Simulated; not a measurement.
# EuCl2, PBEsol +U with spin-orbit coupling: a self-consistent calculation at fixed positions

Program: an electronic-structure code (development build), plane waves with its own PAW datasets. The cell is a known structure type with other elements put in, at an estimated volume. It was generated, and needn't be a real material.

## Input

Lengths are in Å, energies in eV and positions fractional. Keys for the starting density, mixing and convergence are left out.

```yaml
crystal:
  lattice:
    - [0.0, 3.45489486, 3.45489486]
    - [3.45489486, 0.0, 3.45489486]
    - [3.45489486, 3.45489486, 0.0]
  atoms:
    - { symbol: Eu, position: [0.0, 0.0, 0.0] }
    - { symbol: Cl, position: [0.25, 0.25, 0.25] }
    - { symbol: Cl, position: [0.75, 0.75, 0.75] }
kpoints:
  mp_grid: { grid: [5, 5, 5], shift: [0.0, 0.0, 0.0] }
magnetization:
  noncollinear: true
  spin_orbit: true
scf:
  occupations: { method: gaussian, width: 0.0162 }
hamiltonian:
  pseudopotentials: { kind: paw_fr }
  xc: pbesol
  hubbard:
    projectors: all-electron-ortho-atomic
    sites: [{ species: Eu, l: f, u_eff: 7.18 }]
basis:
  ecutwfc: 420
```

## Result

- Free energy: -10794.0715 eV per cell, -3598.0238 eV per atom (its zero depends on the PAW datasets)
- Energy extrapolated to zero smearing: -10794.0703 eV per cell
- Valence electrons: 31
- k-points at the start of the run: 10
- Spin: spinor wavefunctions, with every site's spin moment under 0.01 μB

Electrons near each atom are the smooth valence density's integral over a sphere (radii in Å: Eu 1.40, Cl 1.28). The spheres may overlap, only waves up to 11 Å⁻¹ are summed, and the values aren't ionic charges.

| Atom | Electrons |
|---|---|
| Eu 1 | 14.65 |
| Cl 2 | 6.23 |
| Cl 3 | 6.23 |

Eigenvalues of the Hubbard occupation matrices (spin and orbital together):

- Eu 1 4f: 0.00 0.00 0.00 0.00 0.00 0.00 0.32 0.32 1.00 1.00 1.00 1.00 1.00 1.00

Long-wave Fourier components of the smooth valence density, as the integral over the cell of the density times exp(-iG·r), in electrons:

| h k l | d, Å | Re | Im |
|---|---|---|---|
| 0 0 1 | 3.989 | 11.8 | 0.00 |
| 0 1 0 | 3.989 | 11.8 | 0.00 |
| 1 0 0 | 3.989 | 11.8 | 0.00 |
| 1 1 1 | 3.989 | 11.8 | 0.00 |
| 0 1 1 | 3.455 | 2.41 | 0.00 |
| 1 0 1 | 3.455 | 2.41 | 0.00 |
| 1 1 0 | 3.455 | 2.41 | 0.00 |
| 0 1 -1 | 2.443 | 12.8 | 0.00 |
| 1 0 -1 | 2.443 | 12.8 | 0.00 |
| 1 1 2 | 2.443 | 12.8 | 0.00 |
| 1 2 1 | 2.443 | 12.8 | 0.00 |
| 1 -1 0 | 2.443 | 12.8 | 0.00 |
| 2 1 1 | 2.443 | 12.8 | 0.00 |
| 0 1 2 | 2.083 | 6.37 | 0.00 |

A later search on this cell and these settings reached a state 2692 meV per atom lower, so the state above isn't the ground state.
